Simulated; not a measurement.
# Fe2Br2O6N6, r2SCAN: a self-consistent calculation at fixed positions

Program: an electronic-structure code (development build), plane waves with its own PAW datasets. The cell is a known structure type with other elements put in, at an estimated volume. It was generated, and needn't be a real material.

## Input

Lengths are in Å, energies in eV and positions fractional. Keys for the starting density, mixing and convergence are left out.

```yaml
crystal:
  lattice:
    - [7.34365, 0.0, 0.0]
    - [-3.671825, 6.359789, 0.0]
    - [0.0, 0.0, 6.186504]
  atoms:
    - { symbol: Fe, position: [0.6667, 0.3333, 0.28987] }
    - { symbol: Fe, position: [0.3334, 0.6667, 0.78987] }
    - { symbol: Br, position: [0.6667, 0.3333, 0.6626] }
    - { symbol: Br, position: [0.3334, 0.6667, 0.1626] }
    - { symbol: O, position: [0.8637, 0.7274, 0.0581] }
    - { symbol: O, position: [0.1363, 0.8637, 0.5581] }
    - { symbol: O, position: [0.2726, 0.1363, 0.0581] }
    - { symbol: O, position: [0.1363, 0.2726, 0.5581] }
    - { symbol: O, position: [0.8637, 0.1363, 0.0581] }
    - { symbol: O, position: [0.7274, 0.8637, 0.5581] }
    - { symbol: "N", position: [0.7935, 0.5869, 0.1828] }
    - { symbol: "N", position: [0.2066, 0.7935, 0.6828] }
    - { symbol: "N", position: [0.4131, 0.2066, 0.1828] }
    - { symbol: "N", position: [0.2065, 0.4131, 0.6828] }
    - { symbol: "N", position: [0.7934, 0.2065, 0.1828] }
    - { symbol: "N", position: [0.5869, 0.7934, 0.6828] }
kpoints:
  mp_grid: { grid: [3, 3, 3], shift: [0.0, 0.0, 0.5] }
magnetization:
  spin_polarized: false
scf:
  occupations: { method: fermi_dirac }
  lower_state_search: "off"
hamiltonian:
  pseudopotentials: { kind: paw }
  xc: r2scan
basis:
  ecutwfc: 500
```

## Result

- Free energy: -20264.7090 eV per cell, -1266.5443 eV per atom (its zero depends on the PAW datasets)
- Energy extrapolated to zero smearing: -20264.7068 eV per cell
- Valence electrons: 112
- k-points at the start of the run: 14
- Spin: not polarised

Electrons near each atom are the smooth valence density's integral over a sphere (radii in Å: Fe 1.40, Br 1.40, O 0.95, N 1.02). The spheres may overlap, only waves up to 11 Å⁻¹ are summed, and the values aren't ionic charges.

| Atom | Electrons |
|---|---|
| Fe 1 | 17.24 |
| Fe 2 | 17.24 |
| Br 3 | 6.15 |
| Br 4 | 6.15 |
| O 5 | 5.96 |
| O 6 | 5.96 |
| O 7 | 5.96 |
| O 8 | 5.96 |
| O 9 | 5.96 |
| O 10 | 5.96 |
| N 11 | 5.59 |
| N 12 | 5.59 |
| N 13 | 5.59 |
| N 14 | 5.59 |
| N 15 | 5.59 |
| N 16 | 5.59 |

Long-wave Fourier components of the smooth valence density, as its integral over the cell times exp(-iG·r), in electrons:

| h k l | d, Å | Re | Im |
|---|---|---|---|
| 0 1 0 | 6.360 | -10.3 | 0.00 |
| 1 0 0 | 6.360 | -10.3 | 0.01 |
| 1 -1 0 | 6.360 | -10.3 | 0.01 |
| 0 1 1 | 4.434 | -27.7 | 0.53 |
| 0 1 -1 | 4.434 | 27.7 | 0.53 |
| 1 0 1 | 4.434 | 27.7 | -0.54 |
| 1 0 -1 | 4.434 | -27.7 | -0.53 |
| 1 -1 1 | 4.434 | -27.7 | 0.54 |
| 1 -1 -1 | 4.434 | 27.7 | 0.53 |
| 1 1 0 | 3.672 | 23.3 | -0.01 |
| 1 -2 0 | 3.672 | 23.3 | -0.01 |
| 2 -1 0 | 3.672 | 23.3 | -0.02 |
| 0 2 0 | 3.180 | -34.0 | 0.00 |
| 2 0 0 | 3.180 | -34.0 | 0.01 |

This state isn't known to be the ground state.
